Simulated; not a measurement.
# Ba4Ge2S8, r2SCAN: a self-consistent calculation at fixed positions

Program: an electronic-structure code (development build), plane waves with its own PAW datasets. The cell is a known structure type with other elements put in, at an estimated volume. It was generated, and needn't be a real material.

## Input

Lengths are in Å, energies in eV and positions fractional. Keys for the starting density, mixing and convergence are left out.

```yaml
crystal:
  lattice:
    - [6.688613, 0.0, 0.0]
    - [0.0, 6.78231, 0.0]
    - [-2.875086, 0.0, 8.286373]
  atoms:
    - { symbol: Ba, position: [0.2854, 0.25, 0.07688] }
    - { symbol: Ba, position: [0.7146, 0.75, 0.92312] }
    - { symbol: Ba, position: [0.21266, 0.25, 0.5458] }
    - { symbol: Ba, position: [0.78734, 0.75, 0.4542] }
    - { symbol: Ge, position: [0.79291, 0.25, 0.71097] }
    - { symbol: Ge, position: [0.20709, 0.75, 0.28903] }
    - { symbol: S, position: [0.63161, 0.25, 0.44204] }
    - { symbol: S, position: [0.36839, 0.75, 0.55796] }
    - { symbol: S, position: [0.98951, 0.49117, 0.22706] }
    - { symbol: S, position: [0.01049, 0.99117, 0.77294] }
    - { symbol: S, position: [0.01049, 0.50883, 0.77294] }
    - { symbol: S, position: [0.98951, 0.00883, 0.22706] }
    - { symbol: S, position: [0.5857, 0.25, 0.86643] }
    - { symbol: S, position: [0.4143, 0.75, 0.13357] }
kpoints:
  mp_grid: { grid: [3, 3, 2], shift: [0.5, 0.0, 0.5] }
magnetization:
  spin_polarized: false
scf:
  occupations: { method: fermi_dirac }
  lower_state_search: "off"
hamiltonian:
  pseudopotentials: { kind: paw }
  xc: r2scan
basis:
  ecutwfc: 500
```

## Result

- Free energy: -39734.0474 eV per cell, -2838.1462 eV per atom (its zero depends on the PAW datasets)
- Energy extrapolated to zero smearing: -39734.0474 eV per cell
- Valence electrons: 116
- k-points at the start of the run: 6
- Spin: not polarised

Electrons near each atom are the smooth valence density's integral over a sphere (radii in Å: Ba 1.40, Ge 1.40, S 1.32). The spheres may overlap, only waves up to 11 Å⁻¹ are summed, and the values aren't ionic charges.

| Atom | Electrons |
|---|---|
| Ba 1 | 7.33 |
| Ba 2 | 7.33 |
| Ba 3 | 7.35 |
| Ba 4 | 7.35 |
| Ge 5 | 13.36 |
| Ge 6 | 13.36 |
| S 7 | 5.35 |
| S 8 | 5.35 |
| S 9 | 5.41 |
| S 10 | 5.41 |
| S 11 | 5.41 |
| S 12 | 5.41 |
| S 13 | 5.38 |
| S 14 | 5.38 |

Long-wave Fourier components of the smooth valence density, as its integral over the cell times exp(-iG·r), in electrons:

| h k l | d, Å | Re | Im |
|---|---|---|---|
| 0 0 1 | 8.286 | -7.41 | 0.00 |
| 1 0 0 | 6.319 | 11.6 | 0.00 |
| 1 0 -1 | 6.076 | 21.5 | 0.00 |
| 0 1 1 | 5.248 | 23.6 | 0.00 |
| 0 1 -1 | 5.248 | -23.6 | 0.00 |
| 1 1 0 | 4.623 | 9.79 | 0.00 |
| 1 -1 0 | 4.623 | -9.79 | 0.00 |
| 1 1 -1 | 4.526 | -10.9 | 0.00 |
| 1 -1 -1 | 4.526 | 10.9 | 0.00 |
| 1 0 1 | 4.380 | -26.2 | 0.00 |
| 0 0 2 | 4.143 | -14.7 | 0.00 |
| 1 0 -2 | 4.143 | -11.1 | 0.00 |
| 1 1 1 | 3.679 | -3.37 | 0.00 |
| 1 -1 1 | 3.679 | 3.37 | 0.00 |

This state isn't known to be the ground state.
